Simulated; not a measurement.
# La2Co2AlC, PBE: a self-consistent calculation at fixed positions

Program: an electronic-structure code (development build), plane waves with its own PAW datasets. The cell is a slab in vacuum. It was generated, and needn't be a real material.

## Input

Lengths are in Å, energies in eV and positions fractional. Keys for the starting density, mixing and convergence are left out.

```yaml
crystal:
  lattice:
    - [4.14215, 0.0, 0.0]
    - [2.151762, -5.466523, 0.0]
    - [0.0, 0.0, 21.14435372]
  atoms:
    - { symbol: La, position: [0.125966, 0.902048, 0.56397347] }
    - { symbol: La, position: [0.654704, 0.77377, 0.40199857] }
    - { symbol: Co, position: [0.952547, 0.235517, 0.4290779] }
    - { symbol: Co, position: [0.810972, 0.481663, 0.53855489] }
    - { symbol: Al, position: [0.412608, 0.352427, 0.50380166] }
    - { symbol: C, position: [0.726317, 0.647453, 0.59800143] }
kpoints:
  mp_grid: { grid: [5, 4, 1], shift: [0.5, 0.5, 0.0] }
magnetization:
  spin_polarized: false
scf:
  occupations: { method: gaussian, width: 0.1438 }
  lower_state_search: "off"
hamiltonian:
  pseudopotentials: { kind: paw }
  xc: pbe
efield:
  axis: 3
  dipole_correction: true
basis:
  ecutwfc: 420
```

## Result

- Free energy: -23537.1189 eV per cell, -3922.8531 eV per atom (its zero depends on the PAW datasets)
- Energy extrapolated to zero smearing: -23537.0833 eV per cell
- Valence electrons: 63
- k-points at the start of the run: 10
- Spin: not polarised

Electrons near each atom are the smooth valence density's integral over a sphere (radii in Å: La 1.40, Co 1.39, Al 1.40, C 1.06). The spheres may overlap, only waves up to 11 Å⁻¹ are summed, and the values aren't ionic charges.

| Atom | Electrons |
|---|---|
| La 1 | 8.21 |
| La 2 | 8.13 |
| Co 3 | 16.28 |
| Co 4 | 17.66 |
| Al 5 | 2.25 |
| C 6 | 4.02 |

Long-wave Fourier components of the smooth valence density, as its integral over the cell times exp(-iG·r), in electrons:

| h k l | d, Å | Re | Im |
|---|---|---|---|
| 0 0 1 | 21.144 | -56.4 | -2.85 |
| 0 0 2 | 10.572 | 39.3 | 3.64 |
| 0 0 3 | 7.048 | -17.9 | -1.59 |
| 0 1 0 | 5.466 | -9.86 | -3.95 |
| 0 1 1 | 5.293 | 4.50 | 0.83 |
| 0 1 -1 | 5.293 | 15.1 | 8.48 |
| 0 0 4 | 5.286 | -1.47 | -2.66 |
| 0 1 2 | 4.856 | 0.23 | 0.86 |
| 0 1 -2 | 4.856 | -19.4 | -13.0 |
| 0 1 3 | 4.320 | -3.66 | -2.28 |
| 0 1 -3 | 4.320 | 21.8 | 15.5 |
| 0 0 5 | 4.229 | 14.5 | 7.71 |
| 1 1 0 | 3.892 | 0.16 | -31.1 |
| 1 0 0 | 3.854 | 18.0 | 20.2 |

This state isn't known to be the ground state.
